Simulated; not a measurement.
# O3PbTi, PBE +U: a self-consistent calculation at fixed positions

Program: an electronic-structure code (development build), plane waves with its own PAW datasets. The cell is strained, with displaced atoms. It was generated, and needn't be a real material.

## Input

Lengths are in Å, energies in eV and positions fractional. Keys for the starting density, mixing and convergence are left out.

```yaml
crystal:
  lattice:
    - [3.95151545, -0.03071907, -0.03616605]
    - [-0.03071907, 4.06472416, 0.00010322]
    - [-0.03830513, 0.00010932, 4.16273789]
  atoms:
    - { symbol: O, position: [0.50468095, 0.99487939, 0.61286914] }
    - { symbol: O, position: [0.99922708, 0.50317011, 0.60923512] }
    - { symbol: O, position: [0.49946103, 0.5029183, 0.13554399] }
    - { symbol: Pb, position: [0.99919567, 0.99622286, 0.00031345] }
    - { symbol: Ti, position: [0.49872964, 0.50115594, 0.52733818] }
kpoints:
  mp_grid: { grid: [5, 5, 4], shift: [0.5, 0.5, 0.5] }
magnetization:
  spin_polarized: true
scf:
  occupations: { method: fermi_dirac }
hamiltonian:
  pseudopotentials: { kind: paw }
  xc: pbe
  hubbard:
    projectors: all-electron-ortho-atomic
    sites: [{ species: Ti, l: d, u_eff: 4.11 }]
basis:
  ecutwfc: 420
```

## Result

- Free energy: -16108.6195 eV per cell, -3221.7239 eV per atom (its zero depends on the PAW datasets)
- Energy extrapolated to zero smearing: -16108.6195 eV per cell
- Valence electrons: 44
- k-points at the start of the run: 50
- Spin: collinear, with every site's spin moment under 0.01 μB

Electrons near each atom are the smooth valence density's integral over a sphere (radii in Å: O 0.95, Pb 1.40, Ti 1.40). The spheres may overlap, only waves up to 11 Å⁻¹ are summed, and the values aren't ionic charges.

| Atom | Electrons |
|---|---|
| O 1 | 5.67 |
| O 2 | 5.70 |
| O 3 | 5.81 |
| Pb 4 | 11.79 |
| Ti 5 | 12.19 |

Eigenvalues of the Hubbard occupation matrices (spin up; spin down):

- Ti 5 3d: 0.12 0.20 0.21 0.26 0.32; 0.12 0.20 0.21 0.26 0.32

Long-wave Fourier components of the smooth valence density, as the integral over the cell of the density times exp(-iG·r), in electrons:

| h k l | d, Å | Re | Im |
|---|---|---|---|
| 0 0 1 | 4.162 | -3.59 | 4.24 |
| 0 1 0 | 4.064 | -4.30 | 0.66 |
| 1 0 0 | 3.951 | -4.28 | 0.14 |
| 0 1 -1 | 2.908 | 11.3 | -2.21 |
| 0 1 1 | 2.908 | 11.1 | 2.19 |
| 1 0 -1 | 2.892 | 11.1 | -2.09 |
| 1 -1 0 | 2.855 | 9.52 | 0.23 |
| 1 0 1 | 2.840 | 10.7 | 1.98 |
| 1 1 0 | 2.811 | 9.37 | 0.18 |
| 1 -1 -1 | 2.369 | 8.11 | 6.44 |
| 1 1 -1 | 2.344 | 8.02 | 6.70 |
| 1 -1 1 | 2.340 | 7.88 | -6.84 |
| 1 1 1 | 2.316 | 7.74 | -6.45 |
| 0 0 2 | 2.081 | 9.92 | -11.2 |

This state isn't known to be the ground state.
